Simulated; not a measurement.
# Ru2Zn6, a composed functional: a self-consistent calculation at fixed positions

Program: an electronic-structure code (development build), plane waves with its own PAW datasets. The cell is strained, with displaced atoms. It was generated, and needn't be a real material.

## Input

Lengths are in Å, energies in eV and positions fractional. Keys for the starting density, mixing and convergence are left out.

```yaml
crystal:
  lattice:
    - [-0.009803, 3.666702, 0.014856]
    - [3.722341, -0.009803, 0.063179]
    - [1.725928, 1.797801, -7.738992]
  atoms:
    - { symbol: Ru, position: [0.06889, 0.09743, 0.783123] }
    - { symbol: Ru, position: [0.907373, 0.896456, 0.220181] }
    - { symbol: Zn, position: [0.489474, 0.99503, 0.009304] }
    - { symbol: Zn, position: [0.008884, 0.547956, 0.987549] }
    - { symbol: Zn, position: [0.71005, 0.264233, 0.529132] }
    - { symbol: Zn, position: [0.274115, 0.761178, 0.489629] }
    - { symbol: Zn, position: [0.611138, 0.772576, 0.708899] }
    - { symbol: Zn, position: [0.338283, 0.406159, 0.276958] }
kpoints:
  mp_grid: { grid: [5, 5, 3], shift: [0.5, 0.5, 0.0] }
magnetization:
  spin_polarized: false
scf:
  occupations: { method: fermi_dirac }
  lower_state_search: "off"
hamiltonian:
  pseudopotentials: { kind: paw }
  xc: { exchange: { rpw86: 0.52, b88: 0.48 }, correlation: pbesol }
basis:
  ecutwfc: 420
```

## Result

- Free energy: -31897.7117 eV per cell, -3987.2140 eV per atom (its zero depends on the PAW datasets)
- Energy extrapolated to zero smearing: -31897.6619 eV per cell
- Valence electrons: 104
- k-points at the start of the run: 38
- Spin: not polarised

Electrons near each atom are the smooth valence density's integral over a sphere (radii in Å: Ru 1.40, Zn 1.40). The spheres may overlap, only waves up to 11 Å⁻¹ are summed, and the values aren't ionic charges.

| Atom | Electrons |
|---|---|
| Ru 1 | 15.44 |
| Ru 2 | 15.26 |
| Zn 3 | 11.88 |
| Zn 4 | 11.84 |
| Zn 5 | 11.84 |
| Zn 6 | 11.67 |
| Zn 7 | 12.13 |
| Zn 8 | 11.64 |

Long-wave Fourier components of the smooth valence density, as the integral over the cell of the density times exp(-iG·r), in electrons:

| h k l | d, Å | Re | Im |
|---|---|---|---|
| 0 0 1 | 7.774 | 1.20 | 1.27 |
| 0 0 2 | 3.887 | -1.82 | -2.90 |
| 0 1 0 | 3.647 | 12.2 | 7.50 |
| 0 1 1 | 3.591 | 6.28 | 9.03 |
| 1 0 0 | 3.575 | 3.95 | -1.77 |
| 1 0 1 | 3.562 | 5.06 | -1.18 |
| 0 1 -1 | 3.072 | 4.09 | -5.87 |
| 1 0 -1 | 3.005 | 14.3 | -0.41 |
| 1 0 2 | 2.982 | 3.64 | 4.36 |
| 0 1 2 | 2.975 | -2.90 | -4.42 |
| 1 -1 0 | 2.619 | -2.60 | 6.60 |
| 1 1 1 | 2.604 | -0.31 | -0.71 |
| 0 0 3 | 2.591 | 0.78 | 4.52 |
| 1 -1 1 | 2.495 | -3.86 | -6.23 |

This state isn't known to be the ground state.
